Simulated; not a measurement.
# Cl, PBE: a self-consistent calculation at fixed positions

Program: an electronic-structure code (development build), plane waves with its own PAW datasets. The system is an isolated atom, molecule or cluster in a periodic box.

## Input

Lengths are in Å, energies in eV and positions fractional. Keys for the starting density, mixing and convergence are left out.

```yaml
crystal:
  lattice:
    - [7.660552, 0.0, 0.0]
    - [0.0, 7.808686, 0.0]
    - [0.0, 0.0, 9.466491]
  atoms:
    - { symbol: Cl, position: [0.559112, 0.859059, 0.950412] }
kpoints:
  mp_grid: { grid: [1, 1, 1], shift: [0.0, 0.0, 0.0] }
magnetization:
  spin_polarized: false
scf:
  occupations: { method: fermi_dirac }
  lower_state_search: "off"
hamiltonian:
  pseudopotentials: { kind: paw }
  xc: pbe
basis:
  ecutwfc: 420
```

## Result

- Free energy: -1077.9583 eV per cell, -1077.9583 eV per atom (its zero depends on the PAW datasets)
- Energy extrapolated to zero smearing: -1077.8231 eV per cell
- Valence electrons: 7
- k-points at the start of the run: 1
- Spin: not polarised

Electrons near each atom are the smooth valence density's integral over a sphere (radii in Å: Cl 1.28). The spheres may overlap, only waves up to 11 Å⁻¹ are summed, and the values aren't ionic charges.

| Atom | Electrons |
|---|---|
| Cl 1 | 5.82 |

Long-wave Fourier components of the smooth valence density, as its integral over the cell times exp(-iG·r), in electrons:

| h k l | d, Å | Re | Im |
|---|---|---|---|
| 0 0 1 | 9.466 | 6.18 | 1.99 |
| 0 1 0 | 7.809 | 3.97 | 4.85 |
| 1 0 0 | 7.661 | -5.81 | 2.26 |
| 0 1 1 | 6.024 | 2.12 | 5.41 |
| 0 1 -1 | 6.024 | 4.88 | 3.16 |
| 1 0 1 | 5.955 | -5.78 | 0.35 |
| 1 0 -1 | 5.955 | -4.49 | 3.65 |
| 1 1 0 | 5.468 | -4.87 | -2.75 |
| 1 -1 0 | 5.468 | -1.73 | 5.32 |
| 1 1 1 | 4.735 | -3.52 | -3.82 |
| 1 1 -1 | 4.735 | -5.09 | -1.05 |
| 1 -1 1 | 4.735 | -3.04 | 4.21 |
| 1 -1 -1 | 4.735 | -0.01 | 5.20 |
| 0 0 2 | 4.733 | 4.22 | 3.03 |

This state isn't known to be the ground state.
